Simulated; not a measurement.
# Ti4O6, a composed functional: a self-consistent calculation at fixed positions

Program: an electronic-structure code (development build), plane waves with its own PAW datasets. The cell is strained, with displaced atoms. It was generated, and needn't be a real material.

## Input

Lengths are in Å, energies in eV and positions fractional. Keys for the starting density, mixing and convergence are left out.

```yaml
crystal:
  lattice:
    - [5.5159855, -0.04966617, 0.06800514]
    - [2.97636296, 4.49469106, 0.02827053]
    - [3.05647958, 1.56357827, 4.37988302]
  atoms:
    - { symbol: Ti, position: [0.10254034, 0.10250568, 0.10094634] }
    - { symbol: Ti, position: [0.38788901, 0.39935618, 0.41172507] }
    - { symbol: Ti, position: [0.90163117, 0.9021941, 0.89274159] }
    - { symbol: Ti, position: [0.61024756, 0.6037674, 0.57647073] }
    - { symbol: O, position: [0.67871196, 0.81291284, 0.2560416] }
    - { symbol: O, position: [0.2591895, 0.70817773, 0.79783797] }
    - { symbol: O, position: [0.80062873, 0.24980972, 0.69919393] }
    - { symbol: O, position: [0.29419931, 0.20478831, 0.75811284] }
    - { symbol: O, position: [0.7552031, 0.30714821, 0.18996369] }
    - { symbol: O, position: [0.21266616, 0.75818049, 0.28711919] }
kpoints:
  mp_grid: { grid: [3, 3, 3], shift: [0, 0, 0] }
magnetization:
  spin_polarized: false
scf:
  occupations: { method: cold, width: 0.026 }
hamiltonian:
  pseudopotentials: { kind: paw }
  xc: { preset: r2scan0, exx: 0.208 }
basis:
  ecutwfc: 500
```

## Result

The hybrid ran on the mesh above. Its free energy and density were then corrected to a 4×4×4 mesh, by adding the change that an r2SCAN run showed between the two meshes.

- Free energy: -13411.3081 eV per cell, -1341.1308 eV per atom (its zero depends on the PAW datasets)
- Valence electrons: 84
- k-points at the start of the run: 14
- Spin: not polarised

Electrons near each atom are the smooth valence density's integral over a sphere (radii in Å: Ti 1.40, O 0.95). The spheres may overlap, only waves up to 11 Å⁻¹ are summed, and the values aren't ionic charges.

| Atom | Electrons |
|---|---|
| Ti 1 | 15.66 |
| Ti 2 | 14.86 |
| Ti 3 | 14.87 |
| Ti 4 | 15.59 |
| O 5 | 6.43 |
| O 6 | 6.29 |
| O 7 | 6.39 |
| O 8 | 6.43 |
| O 9 | 6.27 |
| O 10 | 6.43 |

Long-wave Fourier components of the smooth valence density, as its integral over the cell times exp(-iG·r), in electrons:

| h k l | d, Å | Re | Im |
|---|---|---|---|
| 1 1 1 | 4.585 | -1.16 | 0.20 |
| 0 0 1 | 4.345 | -0.64 | -0.27 |
| 1 0 0 | 4.297 | -0.26 | -0.70 |
| 0 1 0 | 4.248 | 0.69 | -0.12 |
| 1 0 1 | 3.851 | 19.9 | 0.58 |
| 0 1 1 | 3.745 | 20.8 | -0.50 |
| 1 1 0 | 3.742 | 18.6 | -2.04 |
| 1 1 2 | 2.777 | -28.9 | -1.42 |
| 2 1 1 | 2.751 | -30.1 | -1.12 |
| 1 2 1 | 2.687 | -29.2 | 0.97 |
| 0 1 -1 | 2.622 | 17.0 | -1.01 |
| 1 0 -1 | 2.610 | 17.6 | -1.78 |
| 1 -1 0 | 2.602 | 16.8 | 1.25 |
| 2 1 2 | 2.393 | 0.08 | 0.66 |

This state isn't known to be the ground state.
